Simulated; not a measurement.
# Ca2Pb6, PBE: a self-consistent calculation at fixed positions

Program: an electronic-structure code (development build), plane waves with its own PAW datasets. The cell is a crystal's, with a point defect. It was generated, and needn't be a real material.

## Input

Lengths are in Å, energies in eV and positions fractional. Keys for the starting density, mixing and convergence are left out.

```yaml
crystal:
  lattice:
    - [9.452774, -0.166418, 0.200339]
    - [-0.083209, 4.983674, 0.023106]
    - [0.100169, 0.023106, 4.943315]
  atoms:
    - { symbol: Ca, position: [0.992066, 0.99051, 0.013526] }
    - { symbol: Pb, position: [0.503259, 0.987668, 0.989924] }
    - { symbol: Pb, position: [0.013575, 0.505486, 0.49432] }
    - { symbol: Ca, position: [0.494401, 0.506174, 0.498633] }
    - { symbol: Pb, position: [0.248194, 0.998183, 0.51594] }
    - { symbol: Pb, position: [0.740888, 0.009062, 0.493097] }
    - { symbol: Pb, position: [0.249883, 0.506715, 0.997706] }
    - { symbol: Pb, position: [0.742134, 0.51376, 0.998747] }
kpoints:
  mp_grid: { grid: [2, 4, 4], shift: [0.5, 0.5, 0.0] }
magnetization:
  spin_polarized: false
scf:
  occupations: { method: methfessel_paxton, width: 0.0168 }
  lower_state_search: "off"
hamiltonian:
  pseudopotentials: { kind: paw }
  xc: pbe
basis:
  ecutwfc: 420
```

## Result

- Free energy: -75074.2004 eV per cell, -9384.2750 eV per atom (its zero depends on the PAW datasets)
- Energy extrapolated to zero smearing: -75074.2004 eV per cell
- Valence electrons: 104
- k-points at the start of the run: 16
- Spin: not polarised

Electrons near each atom are the smooth valence density's integral over a sphere (radii in Å: Ca 1.40, Pb 1.40). The spheres may overlap, only waves up to 11 Å⁻¹ are summed, and the values aren't ionic charges.

| Atom | Electrons |
|---|---|
| Ca 1 | 8.42 |
| Pb 2 | 12.02 |
| Pb 3 | 12.01 |
| Ca 4 | 8.44 |
| Pb 5 | 12.05 |
| Pb 6 | 12.04 |
| Pb 7 | 12.05 |
| Pb 8 | 12.04 |

Long-wave Fourier components of the smooth valence density, as its integral over the cell times exp(-iG·r), in electrons:

| h k l | d, Å | Re | Im |
|---|---|---|---|
| 1 0 0 | 9.443 | -1.28 | -0.73 |
| 0 1 0 | 4.981 | -0.02 | 2.89 |
| 0 0 1 | 4.940 | 0.01 | 0.43 |
| 2 0 0 | 4.721 | -6.33 | -3.45 |
| 1 -1 0 | 4.470 | -6.12 | 1.98 |
| 1 0 1 | 4.454 | -4.42 | 0.11 |
| 1 1 0 | 4.344 | -5.53 | 1.38 |
| 1 0 -1 | 4.304 | -7.32 | 3.11 |
| 0 1 1 | 3.526 | -4.97 | 2.69 |
| 0 1 -1 | 3.490 | -4.84 | 1.35 |
| 2 -1 0 | 3.487 | 0.03 | 0.10 |
| 2 0 1 | 3.486 | 0.01 | 0.59 |
| 2 1 0 | 3.369 | 0.10 | 1.79 |
| 2 0 -1 | 3.344 | -0.01 | 2.53 |

This state isn't known to be the ground state.
